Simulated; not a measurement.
# P8Cd4, r2SCAN: a self-consistent calculation at fixed positions

Program: an electronic-structure code (development build), plane waves with its own PAW datasets. The cell is strained, with displaced atoms. It was generated, and needn't be a real material.

## Input

Lengths are in Å, energies in eV and positions fractional. Keys for the starting density, mixing and convergence are left out.

```yaml
crystal:
  lattice:
    - [9.764696, 0.007948, 0.000775]
    - [0.004342, 5.339895, -8.4e-05]
    - [0.000405, -8.0e-05, 5.120955]
  atoms:
    - { symbol: P, position: [0.001246, 0.268944, 0.953661] }
    - { symbol: P, position: [0.024796, 0.736409, 0.408584] }
    - { symbol: P, position: [0.508371, 0.762099, 0.475618] }
    - { symbol: P, position: [0.49534, 0.227246, 0.942062] }
    - { symbol: P, position: [0.11056, 0.438802, 0.593873] }
    - { symbol: P, position: [0.886075, 0.564243, 0.099442] }
    - { symbol: P, position: [0.388529, 0.955082, 0.126169] }
    - { symbol: P, position: [0.626845, 0.091494, 0.577874] }
    - { symbol: Cd, position: [0.172123, 0.126917, 0.25233] }
    - { symbol: Cd, position: [0.847011, 0.91791, 0.775878] }
    - { symbol: Cd, position: [0.349521, 0.621206, 0.776134] }
    - { symbol: Cd, position: [0.64411, 0.424148, 0.242476] }
kpoints:
  mp_grid: { grid: [2, 4, 4], shift: [0.5, 0.0, 0.0] }
magnetization:
  spin_polarized: false
scf:
  occupations: { method: fermi_dirac }
  lower_state_search: "off"
hamiltonian:
  pseudopotentials: { kind: paw }
  xc: r2scan
basis:
  ecutwfc: 500
```

## Result

- Free energy: -39146.6049 eV per cell, -3262.2171 eV per atom (its zero depends on the PAW datasets)
- Energy extrapolated to zero smearing: -39146.6045 eV per cell
- Valence electrons: 120
- k-points at the start of the run: 16
- Spin: not polarised

Electrons near each atom are the smooth valence density's integral over a sphere (radii in Å: P 1.39, Cd 1.40). The spheres may overlap, only waves up to 11 Å⁻¹ are summed, and the values aren't ionic charges.

| Atom | Electrons |
|---|---|
| P 1 | 4.90 |
| P 2 | 4.83 |
| P 3 | 4.82 |
| P 4 | 4.92 |
| P 5 | 4.87 |
| P 6 | 4.85 |
| P 7 | 4.93 |
| P 8 | 4.70 |
| Cd 9 | 19.01 |
| Cd 10 | 18.82 |
| Cd 11 | 18.91 |
| Cd 12 | 18.99 |

Long-wave Fourier components of the smooth valence density, as the integral over the cell of the density times exp(-iG·r), in electrons:

| h k l | d, Å | Re | Im |
|---|---|---|---|
| 1 0 0 | 9.765 | -2.80 | -1.90 |
| 0 1 0 | 5.340 | -0.89 | -0.70 |
| 0 0 1 | 5.121 | 5.64 | -1.55 |
| 2 0 0 | 4.882 | -9.62 | 0.22 |
| 1 1 0 | 4.688 | 18.2 | -2.64 |
| 1 -1 0 | 4.682 | 21.2 | 2.05 |
| 1 0 1 | 4.535 | -2.05 | 2.34 |
| 1 0 -1 | 4.535 | 2.20 | -0.52 |
| 0 1 -1 | 3.696 | 29.4 | -7.89 |
| 0 1 1 | 3.696 | -30.4 | 1.23 |
| 2 1 0 | 3.606 | -39.1 | 8.42 |
| 2 -1 0 | 3.600 | 31.0 | 4.74 |
| 2 0 1 | 3.534 | -50.6 | 14.5 |
| 2 0 -1 | 3.533 | 48.4 | 10.8 |

This state isn't known to be the ground state.
